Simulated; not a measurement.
# Rh3Si, PBE: a self-consistent calculation at fixed positions

Program: an electronic-structure code (development build), plane waves with its own PAW datasets. The cell is disordered. It was generated, and needn't be a real material.

## Input

Lengths are in Å, energies in eV and positions fractional. Keys for the starting density, mixing and convergence are left out.

```yaml
crystal:
  lattice:
    - [3.643489, -0.073543, -0.361092]
    - [0.233376, 4.688802, 1.005203]
    - [-0.446951, -0.201465, 3.637088]
  atoms:
    - { symbol: Rh, position: [0.229636, 0.610981, 0.115839] }
    - { symbol: Rh, position: [0.801189, 0.830911, 0.481619] }
    - { symbol: Rh, position: [0.17246, 0.128407, 0.963952] }
    - { symbol: Si, position: [0.78576, 0.333383, 0.374109] }
kpoints:
  mp_grid: { grid: [5, 4, 5], shift: [0.5, 0.5, 0.5] }
magnetization:
  spin_polarized: false
scf:
  occupations: { method: methfessel_paxton, width: 0.0342 }
  lower_state_search: "off"
hamiltonian:
  pseudopotentials: { kind: paw }
  xc: pbe
basis:
  ecutwfc: 420
```

## Result

- Free energy: -19844.0129 eV per cell, -4961.0032 eV per atom (its zero depends on the PAW datasets)
- Energy extrapolated to zero smearing: -19844.0131 eV per cell
- Valence electrons: 55
- k-points at the start of the run: 50
- Spin: not polarised

Electrons near each atom are the smooth valence density's integral over a sphere (radii in Å: Rh 1.40, Si 1.40). The spheres may overlap, only waves up to 11 Å⁻¹ are summed, and the values aren't ionic charges.

| Atom | Electrons |
|---|---|
| Rh 1 | 16.62 |
| Rh 2 | 16.42 |
| Rh 3 | 16.46 |
| Si 4 | 3.89 |

Long-wave Fourier components of the smooth valence density, as its integral over the cell times exp(-iG·r), in electrons:

| h k l | d, Å | Re | Im |
|---|---|---|---|
| 0 1 0 | 4.744 | 4.55 | 8.98 |
| 1 0 0 | 3.571 | 11.5 | -9.67 |
| 0 0 1 | 3.539 | 7.66 | -7.84 |
| 0 1 1 | 3.072 | 3.09 | -4.21 |
| 1 1 0 | 2.912 | -3.96 | 5.92 |
| 1 0 -1 | 2.849 | 5.27 | -26.2 |
| 1 -1 0 | 2.797 | 11.4 | 5.77 |
| 0 1 -1 | 2.649 | -9.57 | -16.1 |
| 1 -1 -1 | 2.546 | -9.71 | -5.12 |
| 0 2 0 | 2.372 | -3.44 | -9.23 |
| 1 1 -1 | 2.351 | -0.82 | -5.33 |
| 1 0 1 | 2.275 | -0.78 | -20.6 |
| 1 1 1 | 2.159 | 12.0 | -10.3 |
| 0 2 1 | 2.127 | 2.16 | -19.1 |

This state isn't known to be the ground state.
